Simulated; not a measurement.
# Pt5AsMnNbF3, PBE +U: a self-consistent calculation at fixed positions

Program: an electronic-structure code (development build), plane waves with its own PAW datasets. The cell is a stack of two films. It was generated, and needn't be a real material.

## Input

Lengths are in Å, energies in eV and positions fractional. Keys for the starting density, mixing and convergence are left out.

```yaml
crystal:
  lattice:
    - [3.892502, -0.018865, -0.015063]
    - [0.018865, -3.871261, -0.011987]
    - [-0.044352, 0.035296, 11.401401]
  atoms:
    - { symbol: Pt, position: [0.404823, 0.491935, 0.098597] }
    - { symbol: Pt, position: [0.913091, 0.924169, 0.077782] }
    - { symbol: Pt, position: [0.424733, 0.477438, 0.361941] }
    - { symbol: Pt, position: [0.930917, 0.888522, 0.364153] }
    - { symbol: Pt, position: [0.901495, 0.429099, 0.540819] }
    - { symbol: As, position: [0.935581, 0.43792, 0.226833] }
    - { symbol: Mn, position: [0.461566, 0.960402, 0.529853] }
    - { symbol: Nb, position: [0.858588, 0.065819, 0.871534] }
    - { symbol: F, position: [0.843127, 0.576366, 0.882724] }
    - { symbol: F, position: [0.401591, 0.089131, 0.872907] }
    - { symbol: F, position: [0.855657, 0.136706, 0.706404] }
kpoints:
  mp_grid: { grid: [5, 5, 2], shift: [0.5, 0.5, 0.5] }
magnetization:
  spin_polarized: true
scf:
  occupations: { method: fermi_dirac }
hamiltonian:
  pseudopotentials: { kind: paw }
  xc: pbe
  hubbard: { projectors: atomic, sites: [{ species: Mn, l: d, u_eff: 2.34 }] }
total_charge: -1
basis:
  ecutwfc: 420
```

## Result

- Free energy: -78328.9045 eV per cell, -7120.8095 eV per atom (its zero depends on the PAW datasets)
- Energy extrapolated to zero smearing: -78328.8188 eV per cell
- Valence electrons: 155
- k-points at the start of the run: 25
- Spin: collinear
- Total spin moment of the cell: about 4.2 μB

Electrons near each atom are the smooth valence density's integral over a sphere (radii in Å: Pt 1.40, As 1.40, Mn 1.40, Nb 1.40, F 0.96). The spheres may overlap, only waves up to 11 Å⁻¹ are summed, and the values aren't ionic charges. The spin moments are the program's own, from other spheres that don't overlap.

| Atom | Electrons | Spin moment, μB |
|---|---|---|
| Pt 1 | 17.24 | -0.01 |
| Pt 2 | 17.33 | 0.00 |
| Pt 3 | 17.38 | 0.09 |
| Pt 4 | 17.41 | 0.07 |
| Pt 5 | 17.11 | 0.16 |
| As 6 | 14.92 | 0.00 |
| Mn 7 | 14.27 | 4.15 |
| Nb 8 | 12.59 | -0.21 |
| F 9 | 6.87 | -0.01 |
| F 10 | 6.89 | -0.01 |
| F 11 | 6.79 | 0.01 |

Eigenvalues of the Hubbard occupation matrices (spin up; spin down):

- Mn 7 3d: 0.98 0.99 0.99 0.99 1.00; 0.11 0.12 0.13 0.15 0.20

Long-wave Fourier components of the smooth valence density, as its integral over the cell times exp(-iG·r), in electrons:

| h k l | d, Å | Re | Im |
|---|---|---|---|
| 0 0 1 | 11.401 | -5.62 | -26.7 |
| 0 0 2 | 5.700 | 17.0 | 6.84 |
| 1 0 0 | 3.892 | 17.9 | 21.2 |
| 0 1 0 | 3.871 | -4.10 | -3.48 |
| 0 0 3 | 3.800 | -14.0 | -3.33 |
| 1 0 -1 | 3.692 | 13.3 | 3.41 |
| 1 0 1 | 3.675 | -3.60 | -1.87 |
| 0 1 -1 | 3.672 | -6.95 | -21.8 |
| 0 1 1 | 3.659 | 14.7 | 23.8 |
| 1 0 -2 | 3.226 | -8.65 | -1.34 |
| 0 1 -2 | 3.212 | 11.9 | -0.54 |
| 1 0 2 | 3.203 | -12.7 | -3.66 |
| 0 1 2 | 3.193 | 5.11 | 16.5 |
| 0 0 4 | 2.850 | -25.0 | -27.5 |

This state isn't known to be the ground state.
